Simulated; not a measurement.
# CsZn4As3, PBE: a self-consistent calculation at fixed positions

Program: an electronic-structure code (development build), plane waves with its own PAW datasets. The cell is strained, with displaced atoms. It was generated, and needn't be a real material.

## Input

Lengths are in Å, energies in eV and positions fractional. Keys for the starting density, mixing and convergence are left out.

```yaml
crystal:
  lattice:
    - [4.157243, -0.015785, 0.01071]
    - [-0.015785, 4.154084, -0.005177]
    - [0.027092, -0.013096, 10.505662]
  atoms:
    - { symbol: Cs, position: [0.030903, 0.9585, 0.487775] }
    - { symbol: Zn, position: [0.019454, 0.510868, 0.173606] }
    - { symbol: Zn, position: [0.476772, 0.001318, 0.13677] }
    - { symbol: Zn, position: [0.983446, 0.5094, 0.846126] }
    - { symbol: Zn, position: [0.54186, 0.001792, 0.857253] }
    - { symbol: As, position: [0.526205, 0.476459, 0.284636] }
    - { symbol: As, position: [0.548714, 0.512554, 0.704042] }
    - { symbol: As, position: [0.00599, 0.949408, 0.008419] }
kpoints:
  mp_grid: { grid: [4, 4, 2], shift: [0.5, 0.5, 0.5] }
magnetization:
  spin_polarized: true
scf:
  occupations: { method: fermi_dirac, width: 0.0284 }
hamiltonian:
  pseudopotentials: { kind: paw }
  xc: pbe
basis:
  ecutwfc: 420
```

## Result

- Free energy: -33517.2261 eV per cell, -4189.6533 eV per atom (its zero depends on the PAW datasets)
- Energy extrapolated to zero smearing: -33517.2261 eV per cell
- Valence electrons: 102
- k-points at the start of the run: 16
- Spin: collinear, with every site's spin moment under 0.01 μB

Electrons near each atom are the smooth valence density's integral over a sphere (radii in Å: Cs 1.40, Zn 1.40, As 1.40). The spheres may overlap, only waves up to 11 Å⁻¹ are summed, and the values aren't ionic charges.

| Atom | Electrons |
|---|---|
| Cs 1 | 6.71 |
| Zn 2 | 11.41 |
| Zn 3 | 11.36 |
| Zn 4 | 11.31 |
| Zn 5 | 11.24 |
| As 6 | 14.21 |
| As 7 | 14.08 |
| As 8 | 14.29 |

Long-wave Fourier components of the smooth valence density, as its integral over the cell times exp(-iG·r), in electrons:

| h k l | d, Å | Re | Im |
|---|---|---|---|
| 0 0 1 | 10.505 | 25.8 | -2.08 |
| 0 0 2 | 5.253 | -17.5 | -1.00 |
| 1 0 0 | 4.157 | -6.33 | 5.16 |
| 0 1 0 | 4.154 | -7.82 | 5.23 |
| 1 0 1 | 3.872 | 4.34 | -1.30 |
| 0 1 -1 | 3.866 | 17.0 | 3.07 |
| 0 1 1 | 3.860 | 12.7 | 3.14 |
| 1 0 -1 | 3.859 | 17.1 | 0.65 |
| 0 0 3 | 3.502 | -11.4 | 1.40 |
| 1 0 2 | 3.268 | 22.9 | -3.54 |
| 0 1 -2 | 3.262 | 35.3 | 4.78 |
| 0 1 2 | 3.254 | 38.0 | 4.04 |
| 1 0 -2 | 3.252 | 31.1 | -7.18 |
| 1 -1 0 | 2.950 | -1.69 | -10.2 |

This state isn't known to be the ground state.
